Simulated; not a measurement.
# Ca2H2Cl2, PBE: a self-consistent calculation at fixed positions

Program: an electronic-structure code (development build), plane waves with its own PAW datasets. The cell is disordered. It was generated, and needn't be a real material.

## Input

Lengths are in Å, energies in eV and positions fractional. Keys for the starting density, mixing and convergence are left out.

```yaml
crystal:
  lattice:
    - [4.91734, -0.435441, -0.425354]
    - [-0.167776, 4.874592, 0.185553]
    - [-0.143415, -0.170999, 4.686628]
  atoms:
    - { symbol: Ca, position: [0.970888, 0.585569, 0.588846] }
    - { symbol: Ca, position: [0.54872, 0.032622, 0.810169] }
    - { symbol: H, position: [0.473703, 0.524743, 0.802593] }
    - { symbol: H, position: [0.729926, 0.576612, 0.021021] }
    - { symbol: Cl, position: [0.094113, 0.113517, 0.139912] }
    - { symbol: Cl, position: [0.389183, 0.553635, 0.197554] }
kpoints:
  mp_grid: { grid: [4, 4, 4], shift: [0.5, 0.0, 0.0] }
magnetization:
  spin_polarized: false
scf:
  occupations: { method: cold, width: 0.024 }
  lower_state_search: "off"
hamiltonian:
  pseudopotentials: { kind: paw }
  xc: pbe
basis:
  ecutwfc: 420
```

## Result

- Free energy: -5826.2171 eV per cell, -971.0362 eV per atom (its zero depends on the PAW datasets)
- Energy extrapolated to zero smearing: -5826.2170 eV per cell
- Valence electrons: 36
- k-points at the start of the run: 32
- Spin: not polarised

Electrons near each atom are the smooth valence density's integral over a sphere (radii in Å: Ca 1.40, H 0.66, Cl 1.28). The spheres may overlap, only waves up to 11 Å⁻¹ are summed, and the values aren't ionic charges.

| Atom | Electrons |
|---|---|
| Ca 1 | 8.36 |
| Ca 2 | 8.37 |
| H 3 | 0.59 |
| H 4 | 0.59 |
| Cl 5 | 6.24 |
| Cl 6 | 6.29 |

Long-wave Fourier components of the smooth valence density, as its integral over the cell times exp(-iG·r), in electrons:

| h k l | d, Å | Re | Im |
|---|---|---|---|
| 1 0 0 | 4.884 | -0.38 | -2.12 |
| 0 1 0 | 4.842 | -1.95 | 1.25 |
| 0 0 1 | 4.662 | 2.84 | 2.39 |
| 1 -1 0 | 3.678 | -3.29 | 0.34 |
| 1 0 -1 | 3.581 | 0.20 | 0.93 |
| 0 1 -1 | 3.378 | 7.86 | -7.27 |
| 0 1 1 | 3.339 | 5.27 | -0.65 |
| 1 1 0 | 3.241 | -5.55 | 1.83 |
| 1 0 1 | 3.196 | -12.1 | -4.16 |
| 1 -1 -1 | 3.001 | 0.47 | 15.1 |
| 1 -1 1 | 2.785 | 8.35 | -6.58 |
| 1 1 -1 | 2.771 | 8.49 | 6.80 |
| 1 1 1 | 2.563 | -0.82 | -11.2 |
| 2 0 0 | 2.442 | 9.47 | -0.68 |

This state isn't known to be the ground state.
